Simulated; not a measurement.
# Mn2In2Ni4, a composed functional: a self-consistent calculation at fixed positions

Program: an electronic-structure code (development build), plane waves with its own PAW datasets. The cell is a slab in vacuum. It was generated, and needn't be a real material.

## Input

Lengths are in Å, energies in eV and positions fractional. Keys for the starting density, mixing and convergence are left out.

```yaml
crystal:
  lattice:
    - [4.34519, 0.0, 0.0]
    - [-2.1949, 3.771112, 0.0]
    - [0.0, 0.0, 23.1614503]
  atoms:
    - { symbol: Mn, position: [0.206066, 0.767082, 0.4890835] }
    - { symbol: Mn, position: [0.890467, 0.15468, 0.63301089] }
    - { symbol: In, position: [0.845291, 0.142104, 0.41414189] }
    - { symbol: In, position: [0.563558, 0.453914, 0.56096985] }
    - { symbol: Ni, position: [0.619158, 0.456937, 0.43543115] }
    - { symbol: Ni, position: [0.244197, 0.797739, 0.59433146] }
    - { symbol: Ni, position: [0.198033, 0.75656, 0.36698911] }
    - { symbol: Ni, position: [0.861308, 0.066466, 0.52359033] }
kpoints:
  mp_grid: { grid: [5, 5, 1], shift: [0.5, 0.5, 0.0] }
magnetization:
  spin_polarized: false
scf:
  occupations: { method: gaussian, width: 0.0722 }
  lower_state_search: "off"
hamiltonian:
  pseudopotentials: { kind: paw }
  xc: { exchange: { rpw86: 0.3, rpbe: 0.7 }, correlation: lda }
efield:
  axis: 3
  dipole_correction: true
basis:
  ecutwfc: 420
```

## Result

- Free energy: -42740.2077 eV per cell, -5342.5260 eV per atom (its zero depends on the PAW datasets)
- Energy extrapolated to zero smearing: -42740.1658 eV per cell
- Valence electrons: 128
- k-points at the start of the run: 13
- Spin: not polarised

Electrons near each atom are the smooth valence density's integral over a sphere (radii in Å: Mn 1.40, In 1.40, Ni 1.38). The spheres may overlap, only waves up to 11 Å⁻¹ are summed, and the values aren't ionic charges.

| Atom | Electrons |
|---|---|
| Mn 1 | 14.37 |
| Mn 2 | 14.11 |
| In 3 | 11.90 |
| In 4 | 11.67 |
| Ni 5 | 17.82 |
| Ni 6 | 17.62 |
| Ni 7 | 17.26 |
| Ni 8 | 17.75 |

Long-wave Fourier components of the smooth valence density, as its integral over the cell times exp(-iG·r), in electrons:

| h k l | d, Å | Re | Im |
|---|---|---|---|
| 0 0 1 | 23.162 | -109 | 0.52 |
| 0 0 2 | 11.581 | 61.7 | -1.32 |
| 0 0 3 | 7.721 | -10.8 | 2.34 |
| 0 0 4 | 5.790 | -21.2 | -3.09 |
| 0 0 5 | 4.632 | 26.2 | 2.95 |
| 0 0 6 | 3.860 | -12.2 | -1.85 |
| 1 -1 0 | 3.775 | -23.7 | 1.39 |
| 0 1 0 | 3.771 | 9.10 | 11.6 |
| 1 0 0 | 3.755 | 13.0 | -0.37 |
| 1 -1 1 | 3.725 | 6.41 | 3.51 |
| 1 -1 -1 | 3.725 | 27.8 | -4.05 |
| 0 1 1 | 3.722 | 0.76 | -0.56 |
| 0 1 -1 | 3.722 | -14.4 | -17.4 |
| 1 0 1 | 3.707 | -12.5 | 1.13 |

This state isn't known to be the ground state.
